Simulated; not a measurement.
# Na2Nb2O6, r2SCAN: a self-consistent calculation at fixed positions

Program: an electronic-structure code (development build), plane waves with its own PAW datasets. The cell is strained, with displaced atoms. It was generated, and needn't be a real material.

## Input

Lengths are in Å, energies in eV and positions fractional. Keys for the starting density, mixing and convergence are left out.

```yaml
crystal:
  lattice:
    - [7.347471, -0.04291, 0.046128]
    - [-0.021455, 3.814023, 0.075352]
    - [0.023064, 0.075352, 3.898955]
  atoms:
    - { symbol: Na, position: [0.998607, 0.006656, 0.983374] }
    - { symbol: Na, position: [0.489625, 0.993499, 0.994139] }
    - { symbol: Nb, position: [0.249943, 0.471412, 0.483482] }
    - { symbol: Nb, position: [0.762063, 0.516877, 0.501644] }
    - { symbol: O, position: [0.238845, 0.515343, 0.994011] }
    - { symbol: O, position: [0.740713, 0.516415, 0.007124] }
    - { symbol: O, position: [0.004511, 0.504065, 0.522871] }
    - { symbol: O, position: [0.508482, 0.511868, 0.508301] }
    - { symbol: O, position: [0.262007, 0.994318, 0.471056] }
    - { symbol: O, position: [0.743954, 0.011545, 0.490966] }
kpoints:
  mp_grid: { grid: [3, 5, 5], shift: [0.5, 0.5, 0.5] }
magnetization:
  spin_polarized: false
scf:
  occupations: { method: fermi_dirac }
  lower_state_search: "off"
hamiltonian:
  pseudopotentials: { kind: paw }
  xc: r2scan
basis:
  ecutwfc: 500
```

## Result

- Free energy: -15525.5764 eV per cell, -1552.5576 eV per atom (its zero depends on the PAW datasets)
- Energy extrapolated to zero smearing: -15525.5764 eV per cell
- Valence electrons: 80
- k-points at the start of the run: 38
- Spin: not polarised

Electrons near each atom are the smooth valence density's integral over a sphere (radii in Å: Na 1.40, Nb 1.40, O 0.95). The spheres may overlap, only waves up to 11 Å⁻¹ are summed, and the values aren't ionic charges.

| Atom | Electrons |
|---|---|
| Na 1 | 8.30 |
| Na 2 | 8.29 |
| Nb 3 | 12.82 |
| Nb 4 | 12.91 |
| O 5 | 5.85 |
| O 6 | 5.85 |
| O 7 | 6.05 |
| O 8 | 5.93 |
| O 9 | 5.91 |
| O 10 | 5.89 |

Long-wave Fourier components of the smooth valence density, as the integral over the cell of the density times exp(-iG·r), in electrons:

| h k l | d, Å | Re | Im |
|---|---|---|---|
| 1 0 0 | 7.347 | 0.22 | -0.31 |
| 0 0 1 | 3.897 | -12.2 | -0.01 |
| 0 1 0 | 3.812 | -11.9 | 0.74 |
| 2 0 0 | 3.673 | -11.6 | 0.52 |
| 1 0 1 | 3.460 | -0.98 | 0.42 |
| 1 0 -1 | 3.425 | 1.13 | -1.65 |
| 1 -1 0 | 3.400 | 0.47 | 0.20 |
| 1 1 0 | 3.367 | -2.80 | -1.31 |
| 0 1 1 | 2.780 | 16.1 | 0.70 |
| 2 0 1 | 2.690 | 15.8 | 2.66 |
| 0 1 -1 | 2.673 | 15.9 | 1.37 |
| 2 -1 0 | 2.661 | 15.5 | 1.93 |
| 2 0 -1 | 2.656 | 15.5 | -3.92 |
| 2 1 0 | 2.630 | 15.3 | 2.29 |

This state isn't known to be the ground state.
